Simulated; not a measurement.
# NiLu, a composed functional: a self-consistent calculation at fixed positions

Program: an electronic-structure code (development build), plane waves with its own PAW datasets. The cell is a known structure type with other elements put in, at an estimated volume. It was generated, and needn't be a real material.

## Input

Lengths are in Å, energies in eV and positions fractional. Keys for the starting density, mixing and convergence are left out.

```yaml
crystal:
  lattice:
    - [3.198875, 0.0, 0.0]
    - [0.0, 3.198875, 0.0]
    - [0.0, 0.0, 3.198875]
  atoms:
    - { symbol: Ni, position: [0.5, 0.5, 0.5] }
    - { symbol: Lu, position: [0.0, 0.0, 0.0] }
kpoints:
  mp_grid: { grid: [4, 4, 4], shift: [0, 0, 0] }
magnetization:
  spin_polarized: false
scf:
  occupations: { method: fermi_dirac }
hamiltonian:
  pseudopotentials: { kind: paw }
  xc:
    exchange: pbe
    correlation: pbe
    exx: { coeff: 0.311, omega: 0.139 }
basis:
  ecutwfc: 420
```

## Result

The hybrid ran on the mesh above. Its free energy and density were then corrected to a 6×6×6 mesh, by adding the change that a PBE run showed between the two meshes.

- Free energy: -20570.0481 eV per cell, -10285.0240 eV per atom (its zero depends on the PAW datasets)
- Valence electrons: 43
- k-points at the start of the run: 10
- Spin: not polarised

Electrons near each atom are the smooth valence density's integral over a sphere (radii in Å: Ni 1.38, Lu 1.40). The spheres may overlap, only waves up to 11 Å⁻¹ are summed, and the values aren't ionic charges.

| Atom | Electrons |
|---|---|
| Ni 1 | 17.88 |
| Lu 2 | 23.07 |

Long-wave Fourier components of the smooth valence density, as the integral over the cell of the density times exp(-iG·r), in electrons:

| h k l | d, Å | Re | Im |
|---|---|---|---|
| 0 0 1 | 3.199 | 3.65 | 0.00 |
| 0 1 0 | 3.199 | 3.65 | 0.00 |
| 1 0 0 | 3.199 | 3.65 | 0.00 |
| 0 1 1 | 2.262 | 25.7 | 0.00 |
| 0 1 -1 | 2.262 | 25.7 | 0.00 |
| 1 0 1 | 2.262 | 25.7 | 0.00 |
| 1 0 -1 | 2.262 | 25.7 | 0.00 |
| 1 1 0 | 2.262 | 25.7 | 0.00 |
| 1 -1 0 | 2.262 | 25.7 | 0.00 |
| 1 1 1 | 1.847 | 1.81 | 0.00 |
| 1 1 -1 | 1.847 | 1.81 | 0.00 |
| 1 -1 1 | 1.847 | 1.81 | 0.00 |
| 1 -1 -1 | 1.847 | 1.81 | 0.00 |
| 0 0 2 | 1.599 | 18.0 | 0.00 |

This state isn't known to be the ground state. Spin polarisation was switched off, and a magnetic state may lie much lower.
